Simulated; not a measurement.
# La2Al8Co2, PBE: a self-consistent calculation at fixed positions

Program: an electronic-structure code (development build), plane waves with its own PAW datasets. The cell matches entry 1529171 of the Crystallography Open Database, at 1.009 times its volume per atom.

## Input

Lengths are in Å, energies in eV and positions fractional. Keys for the starting density, mixing and convergence are left out.

```yaml
crystal:
  lattice:
    - [7.72513, 0.0, 0.0]
    - [0.0, 4.09479, 0.0]
    - [0.0, 0.0, 7.045005]
  atoms:
    - { symbol: La, position: [0.25, 0.0, 0.388] }
    - { symbol: La, position: [0.75, 0.0, 0.612] }
    - { symbol: Al, position: [0.0, 0.0, 0.0] }
    - { symbol: Al, position: [0.5, 0.0, 0.0] }
    - { symbol: Al, position: [0.25, 0.5, 0.022] }
    - { symbol: Al, position: [0.75, 0.5, 0.978] }
    - { symbol: Co, position: [0.25, 0.0, 0.813] }
    - { symbol: Co, position: [0.75, 0.0, 0.187] }
    - { symbol: Al, position: [0.061, 0.5, 0.708] }
    - { symbol: Al, position: [0.439, 0.5, 0.708] }
    - { symbol: Al, position: [0.561, 0.5, 0.292] }
    - { symbol: Al, position: [0.939, 0.5, 0.292] }
kpoints:
  mp_grid: { grid: [3, 5, 3], shift: [0.5, 0.0, 0.5] }
magnetization:
  spin_polarized: false
scf:
  occupations: { method: fermi_dirac }
  lower_state_search: "off"
hamiltonian:
  pseudopotentials: { kind: paw }
  xc: pbe
basis:
  ecutwfc: 420
```

## Result

- Free energy: -27058.5263 eV per cell, -2254.8772 eV per atom (its zero depends on the PAW datasets)
- Energy extrapolated to zero smearing: -27058.4714 eV per cell
- Valence electrons: 80
- k-points at the start of the run: 12
- Spin: not polarised

Electrons near each atom are the smooth valence density's integral over a sphere (radii in Å: La 1.40, Al 1.40, Co 1.39). The spheres may overlap, only waves up to 11 Å⁻¹ are summed, and the values aren't ionic charges.

| Atom | Electrons |
|---|---|
| La 1 | 8.25 |
| La 2 | 8.25 |
| Al 3 | 2.31 |
| Al 4 | 2.31 |
| Al 5 | 2.26 |
| Al 6 | 2.26 |
| Co 7 | 16.99 |
| Co 8 | 16.99 |
| Al 9 | 2.12 |
| Al 10 | 2.12 |
| Al 11 | 2.12 |
| Al 12 | 2.12 |

Long-wave Fourier components of the smooth valence density, as its integral over the cell times exp(-iG·r), in electrons:

| h k l | d, Å | Re | Im |
|---|---|---|---|
| 0 0 1 | 7.045 | 5.42 | 0.00 |
| 1 0 1 | 5.205 | 20.6 | 0.00 |
| 1 0 -1 | 5.205 | -20.6 | 0.00 |
| 0 1 0 | 4.095 | 36.0 | 0.00 |
| 2 0 0 | 3.863 | -36.6 | 0.00 |
| 0 1 1 | 3.540 | 3.71 | 0.00 |
| 0 1 -1 | 3.540 | 3.71 | 0.00 |
| 0 0 2 | 3.522 | -17.2 | 0.00 |
| 2 0 1 | 3.387 | -3.63 | 0.00 |
| 2 0 -1 | 3.387 | -3.63 | 0.00 |
| 1 1 1 | 3.218 | 17.7 | 0.00 |
| 1 1 -1 | 3.218 | -17.7 | 0.00 |
| 1 -1 1 | 3.218 | 17.7 | 0.00 |
| 1 -1 -1 | 3.218 | -17.7 | 0.00 |

This state isn't known to be the ground state.
